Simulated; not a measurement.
# F6KPb, PBE: a self-consistent calculation at fixed positions

Program: an electronic-structure code (development build), plane waves with its own PAW datasets. The cell is a known structure type with other elements put in, then strained and with its atoms displaced. It was generated, and needn't be a real material.

## Input

Lengths are in Å, energies in eV and positions fractional. Keys for the starting density, mixing and convergence are left out.

```yaml
crystal:
  lattice:
    - [4.970653, -0.011095, -0.005314]
    - [-0.602145, 4.961692, -0.010416]
    - [-0.59487, -0.679158, 4.917398]
  atoms:
    - { symbol: F, position: [0.256094, 0.261027, 0.877457] }
    - { symbol: F, position: [0.856444, 0.295471, 0.281091] }
    - { symbol: F, position: [0.260609, 0.83456, 0.265644] }
    - { symbol: F, position: [0.715254, 0.730164, 0.134884] }
    - { symbol: F, position: [0.719585, 0.140188, 0.753515] }
    - { symbol: F, position: [0.171007, 0.752986, 0.716361] }
    - { symbol: K, position: [0.488678, 0.497181, 0.507622] }
    - { symbol: Pb, position: [0.995027, 0.978694, 0.017566] }
kpoints:
  mp_grid: { grid: [4, 4, 4], shift: [0.0, 0.0, 0.0] }
magnetization:
  spin_polarized: false
scf:
  occupations: { method: fermi_dirac }
  lower_state_search: "off"
hamiltonian:
  pseudopotentials: { kind: paw }
  xc: pbe
basis:
  ecutwfc: 420
```

## Result

- Free energy: -18291.3663 eV per cell, -2286.4208 eV per atom (its zero depends on the PAW datasets)
- Energy extrapolated to zero smearing: -18291.2507 eV per cell
- Valence electrons: 65
- k-points at the start of the run: 36
- Spin: not polarised

Electrons near each atom are the smooth valence density's integral over a sphere (radii in Å: F 0.96, K 1.40, Pb 1.40). The spheres may overlap, only waves up to 11 Å⁻¹ are summed, and the values aren't ionic charges.

| Atom | Electrons |
|---|---|
| F 1 | 6.63 |
| F 2 | 6.59 |
| F 3 | 6.68 |
| F 4 | 6.69 |
| F 5 | 6.61 |
| F 6 | 6.62 |
| K 7 | 7.89 |
| Pb 8 | 12.43 |

Long-wave Fourier components of the smooth valence density, as its integral over the cell times exp(-iG·r), in electrons:

| h k l | d, Å | Re | Im |
|---|---|---|---|
| 0 0 1 | 4.915 | 9.21 | -1.15 |
| 0 1 0 | 4.912 | 7.78 | 2.06 |
| 1 0 0 | 4.887 | 7.21 | -1.03 |
| 0 1 -1 | 3.745 | 6.92 | -1.41 |
| 1 -1 0 | 3.734 | 5.22 | -0.35 |
| 1 0 -1 | 3.730 | 5.76 | 3.22 |
| 0 1 1 | 3.255 | 19.3 | 1.67 |
| 1 0 1 | 3.250 | 17.3 | -0.79 |
| 1 1 0 | 3.245 | 18.9 | -0.36 |
| 1 -1 1 | 2.975 | 11.8 | -0.53 |
| 1 -1 -1 | 2.972 | 12.3 | 0.37 |
| 1 1 -1 | 2.970 | 8.58 | 0.52 |
| 1 1 1 | 2.506 | -20.4 | 0.73 |
| 0 0 2 | 2.458 | -8.82 | -0.68 |

This state isn't known to be the ground state.
